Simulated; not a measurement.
# Pd2C2N3, RPBE: a self-consistent calculation at fixed positions

Program: an electronic-structure code (development build), plane waves with its own PAW datasets. The cell is a crystal's, with a point defect. It was generated, and needn't be a real material.

## Input

Lengths are in Å, energies in eV and positions fractional. Keys for the starting density, mixing and convergence are left out.

```yaml
crystal:
  lattice:
    - [5.097633, 2.956092, 0.002453]
    - [-1.691718, 2.943113, 0.007664]
    - [1.695501, 0.995824, 4.830278]
  atoms:
    - { symbol: Pd, position: [0.50684, 0.474713, 0.997867], spin: 1, spin_axis: [-0.02061, 0.48014, -0.87695] }
    - { symbol: Pd, position: [0.014156, 0.009471, 0.976179], spin: 1, spin_axis: [0.19477, -0.80098, -0.56613] }
    - { symbol: C, position: [0.006111, 0.471669, 0.502152] }
    - { symbol: C, position: [0.523693, 0.002369, 0.490589] }
    - { symbol: "N", position: [0.92004, 0.493659, 0.73702] }
    - { symbol: "N", position: [0.078491, 0.473697, 0.244276] }
    - { symbol: "N", position: [0.604395, 0.005817, 0.237473] }
kpoints:
  mp_grid: { grid: [4, 5, 4], shift: [0.0, 0.5, 0.0] }
magnetization:
  noncollinear: true
  spin_orbit: false
scf:
  occupations: { method: fermi_dirac }
hamiltonian:
  pseudopotentials: { kind: paw }
  xc: rpbe
basis:
  ecutwfc: 420
```

## Result

- Free energy: -15616.4206 eV per cell, -2230.9172 eV per atom (its zero depends on the PAW datasets)
- Energy extrapolated to zero smearing: -15616.3446 eV per cell
- Valence electrons: 59
- k-points at the start of the run: 42
- Spin: spinor wavefunctions, with every site's spin moment under 0.01 μB

Electrons near each atom are the smooth valence density's integral over a sphere (radii in Å: Pd 1.40, C 1.06, N 1.02). The spheres may overlap, only waves up to 11 Å⁻¹ are summed, and the values aren't ionic charges.

| Atom | Electrons |
|---|---|
| Pd 1 | 16.97 |
| Pd 2 | 17.03 |
| C 3 | 5.51 |
| C 4 | 4.25 |
| N 5 | 5.47 |
| N 6 | 5.20 |
| N 7 | 5.25 |

Long-wave Fourier components of the smooth valence density, as its integral over the cell times exp(-iG·r), in electrons:

| h k l | d, Å | Re | Im |
|---|---|---|---|
| 1 0 0 | 5.457 | 4.11 | 2.39 |
| 0 0 1 | 4.829 | 23.6 | -1.97 |
| 1 0 1 | 4.573 | -1.78 | 4.40 |
| 0 1 0 | 3.395 | -3.37 | -4.12 |
| 1 0 -1 | 3.085 | 0.57 | -5.19 |
| 2 0 1 | 2.888 | 9.70 | -1.85 |
| 1 1 0 | 2.885 | 9.68 | 1.10 |
| 1 -1 0 | 2.880 | 9.91 | 0.51 |
| 0 1 1 | 2.783 | -0.06 | -3.79 |
| 0 1 -1 | 2.771 | 0.67 | -0.26 |
| 1 1 1 | 2.733 | 29.9 | 4.32 |
| 2 0 0 | 2.728 | 29.3 | -6.42 |
| 1 -1 1 | 2.718 | 30.0 | 1.09 |
| 1 0 2 | 2.601 | -2.69 | 0.28 |

This state isn't known to be the ground state.
